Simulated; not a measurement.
# Pb2Br2F2, HSE06: a self-consistent calculation at fixed positions

Program: an electronic-structure code (development build), plane waves with its own PAW datasets. The cell is strained, with displaced atoms. It was generated, and needn't be a real material.

## Input

Lengths are in Å, energies in eV and positions fractional. Keys for the starting density, mixing and convergence are left out.

```yaml
crystal:
  lattice:
    - [4.122642, 0.081875, 0.040432]
    - [0.081875, 3.949654, 0.081224]
    - [0.073416, 0.147485, 7.195743]
  atoms:
    - { symbol: Pb, position: [0.977395, 0.549913, 0.191706] }
    - { symbol: Pb, position: [0.514725, 0.024316, 0.798932] }
    - { symbol: Br, position: [0.016773, 0.500464, 0.642642] }
    - { symbol: Br, position: [0.533636, 0.025676, 0.340609] }
    - { symbol: F, position: [0.473246, 0.476227, 0.003883] }
    - { symbol: F, position: [0.993303, 0.990326, 0.016786] }
kpoints:
  mp_grid: { grid: [3, 3, 2], shift: [0, 0, 0] }
magnetization:
  spin_polarized: false
scf:
  occupations: { method: fermi_dirac }
hamiltonian:
  pseudopotentials: { kind: paw }
  xc: hse06
basis:
  ecutwfc: 420
```

## Result

The hybrid ran on the mesh above. Its free energy and density were then corrected to a 5×5×3 mesh, by adding the change that a PBE run showed between the two meshes.

- Free energy: -31009.7441 eV per cell, -5168.2907 eV per atom (its zero depends on the PAW datasets)
- Valence electrons: 56
- k-points at the start of the run: 10
- Spin: not polarised

Electrons near each atom are the smooth valence density's integral over a sphere (radii in Å: Pb 1.40, Br 1.40, F 0.96). The spheres may overlap, only waves up to 11 Å⁻¹ are summed, and the values aren't ionic charges.

| Atom | Electrons |
|---|---|
| Pb 1 | 11.94 |
| Pb 2 | 11.79 |
| Br 3 | 6.16 |
| Br 4 | 6.20 |
| F 5 | 6.75 |
| F 6 | 6.78 |

Long-wave Fourier components of the smooth valence density, as its integral over the cell times exp(-iG·r), in electrons:

| h k l | d, Å | Re | Im |
|---|---|---|---|
| 0 0 1 | 7.190 | 14.4 | -1.07 |
| 1 0 0 | 4.120 | 0.11 | 1.92 |
| 0 1 0 | 3.945 | 0.32 | 0.22 |
| 1 0 1 | 3.604 | 1.54 | -11.0 |
| 0 0 2 | 3.595 | -4.38 | -2.57 |
| 1 0 -1 | 3.546 | -1.20 | 10.4 |
| 0 1 1 | 3.519 | 3.14 | 9.58 |
| 0 1 -1 | 3.401 | -3.10 | -8.80 |
| 1 1 0 | 2.908 | -8.83 | 6.47 |
| 1 -1 0 | 2.794 | -7.53 | -2.99 |
| 1 1 1 | 2.737 | 8.62 | 1.81 |
| 1 0 2 | 2.734 | 0.46 | -15.6 |
| 0 1 2 | 2.712 | 1.15 | 10.6 |
| 1 0 -2 | 2.684 | 1.27 | 11.2 |

This state isn't known to be the ground state.
